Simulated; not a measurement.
# CaAu2Ge2S4Tl3Ta, a composed functional: a self-consistent calculation at fixed positions

Program: an electronic-structure code (development build), plane waves with its own PAW datasets. The cell is a stack of two films. It was generated, and needn't be a real material.

## Input

Lengths are in Å, energies in eV and positions fractional. Keys for the starting density, mixing and convergence are left out.

```yaml
crystal:
  lattice:
    - [6.145856, 0.028526, -0.002861]
    - [-2.428149, -5.669916, 0.022947]
    - [-0.004236, -0.035204, 9.128469]
  atoms:
    - { symbol: Ca, position: [0.12136, 0.354369, 0.072211] }
    - { symbol: Au, position: [0.124507, 0.861894, 0.214387] }
    - { symbol: Au, position: [0.634683, 0.374019, 0.215582] }
    - { symbol: Ge, position: [0.51611, 0.998179, 0.072262] }
    - { symbol: Ge, position: [0.748553, 0.752208, 0.065737] }
    - { symbol: S, position: [0.526872, 0.300851, 0.678109] }
    - { symbol: S, position: [0.990586, 0.111253, 0.432929] }
    - { symbol: S, position: [0.363286, 0.766115, 0.442137] }
    - { symbol: S, position: [0.034554, 0.804024, 0.853203] }
    - { symbol: Tl, position: [0.108981, 0.369501, 0.760175] }
    - { symbol: Tl, position: [0.843532, 0.618437, 0.432995] }
    - { symbol: Tl, position: [0.605632, 0.873574, 0.768125] }
    - { symbol: Ta, position: [0.346949, 0.121784, 0.450578] }
kpoints:
  mp_grid: { grid: [3, 3, 2], shift: [0.5, 0.0, 0.5] }
magnetization:
  spin_polarized: false
scf:
  occupations: { method: gaussian, width: 0.0646 }
  lower_state_search: "off"
hamiltonian:
  pseudopotentials: { kind: paw }
  xc: { exchange: r2scan, correlation: pbe }
basis:
  ecutwfc: 500
```

## Result

- Free energy: -84687.2938 eV per cell, -6514.4072 eV per atom (its zero depends on the PAW datasets)
- Energy extrapolated to zero smearing: -84687.2845 eV per cell
- Valence electrons: 152
- k-points at the start of the run: 9
- Spin: not polarised

Electrons near each atom are the smooth valence density's integral over a sphere (radii in Å: Ca 1.40, Au 1.40, Ge 1.40, S 1.32, Tl 1.40, Ta 1.40). The spheres may overlap, only waves up to 11 Å⁻¹ are summed, and the values aren't ionic charges.

| Atom | Electrons |
|---|---|
| Ca 1 | 8.27 |
| Au 2 | 18.06 |
| Au 3 | 18.08 |
| Ge 4 | 12.93 |
| Ge 5 | 13.00 |
| S 6 | 5.34 |
| S 7 | 5.52 |
| S 8 | 5.44 |
| S 9 | 5.19 |
| Tl 10 | 11.21 |
| Tl 11 | 11.40 |
| Tl 12 | 11.22 |
| Ta 13 | 11.44 |

Long-wave Fourier components of the smooth valence density, as its integral over the cell times exp(-iG·r), in electrons:

| h k l | d, Å | Re | Im |
|---|---|---|---|
| 0 0 1 | 9.128 | 10.8 | -29.7 |
| 0 1 0 | 5.659 | 11.0 | 8.53 |
| 1 0 0 | 5.638 | -4.53 | 5.45 |
| 1 -1 0 | 5.147 | 0.66 | -25.7 |
| 0 1 1 | 4.826 | 9.66 | 6.36 |
| 1 0 1 | 4.802 | 1.30 | 9.92 |
| 0 1 -1 | 4.793 | 0.37 | 12.3 |
| 1 0 -1 | 4.792 | -6.43 | 9.36 |
| 0 0 2 | 4.564 | -10.9 | -13.7 |
| 1 -1 -1 | 4.493 | 39.9 | 14.1 |
| 1 -1 1 | 4.474 | -43.8 | 14.9 |
| 0 1 2 | 3.566 | 4.51 | 3.57 |
| 1 0 2 | 3.551 | 3.18 | 13.6 |
| 1 0 -2 | 3.544 | -9.30 | -9.31 |

This state isn't known to be the ground state.
